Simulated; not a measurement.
# SCo3B2, PBE: a self-consistent calculation at fixed positions

Program: an electronic-structure code (development build), plane waves with its own PAW datasets. The cell is a known structure type with other elements put in, at an estimated volume. It was generated, and needn't be a real material.

## Input

Lengths are in Å, energies in eV and positions fractional. Keys for the starting density, mixing and convergence are left out.

```yaml
crystal:
  lattice:
    - [2.504178, 4.337358, 0.0]
    - [-2.504178, 4.337358, 0.0]
    - [0.0, 0.0, 2.971697]
  atoms:
    - { symbol: S, position: [0.0, 0.0, 0.0] }
    - { symbol: Co, position: [0.5, 0.5, 0.5] }
    - { symbol: Co, position: [0.5, 0.0, 0.5] }
    - { symbol: Co, position: [0.0, 0.5, 0.5] }
    - { symbol: B, position: [0.3333, 0.3334, 0.0] }
    - { symbol: B, position: [0.6666, 0.6667, 0.0] }
kpoints:
  mp_grid: { grid: [4, 4, 6], shift: [0.0, 0.0, 0.5] }
magnetization:
  spin_polarized: false
scf:
  occupations: { method: fermi_dirac, width: 0.0174 }
  lower_state_search: "off"
hamiltonian:
  pseudopotentials: { kind: paw }
  xc: pbe
basis:
  ecutwfc: 420
```

## Result

- Free energy: -16589.9475 eV per cell, -2764.9912 eV per atom (its zero depends on the PAW datasets)
- Energy extrapolated to zero smearing: -16589.9412 eV per cell
- Valence electrons: 63
- k-points at the start of the run: 21
- Spin: not polarised

Electrons near each atom are the smooth valence density's integral over a sphere (radii in Å: S 1.32, Co 1.39, B 1.15). The spheres may overlap, only waves up to 11 Å⁻¹ are summed, and the values aren't ionic charges.

| Atom | Electrons |
|---|---|
| S 1 | 4.87 |
| Co 2 | 17.23 |
| Co 3 | 17.22 |
| Co 4 | 17.22 |
| B 5 | 2.98 |
| B 6 | 2.98 |

Long-wave Fourier components of the smooth valence density, as its integral over the cell times exp(-iG·r), in electrons:

| h k l | d, Å | Re | Im |
|---|---|---|---|
| 0 1 0 | 4.337 | -12.6 | 0.00 |
| 1 0 0 | 4.337 | -12.6 | 0.00 |
| 1 1 0 | 4.337 | -12.6 | 0.00 |
| 0 0 1 | 2.972 | -32.5 | 0.00 |
| 1 -1 0 | 2.504 | -7.67 | 0.00 |
| 1 2 0 | 2.504 | -7.67 | 0.00 |
| 2 1 0 | 2.504 | -7.67 | 0.00 |
| 0 1 1 | 2.451 | 11.9 | 0.00 |
| 0 1 -1 | 2.451 | 11.9 | 0.00 |
| 1 0 1 | 2.451 | 11.9 | 0.00 |
| 1 0 -1 | 2.451 | 11.9 | 0.00 |
| 1 1 1 | 2.451 | 11.9 | 0.00 |
| 1 1 -1 | 2.451 | 11.9 | 0.00 |
| 0 2 0 | 2.169 | 31.1 | 0.00 |

This state isn't known to be the ground state.
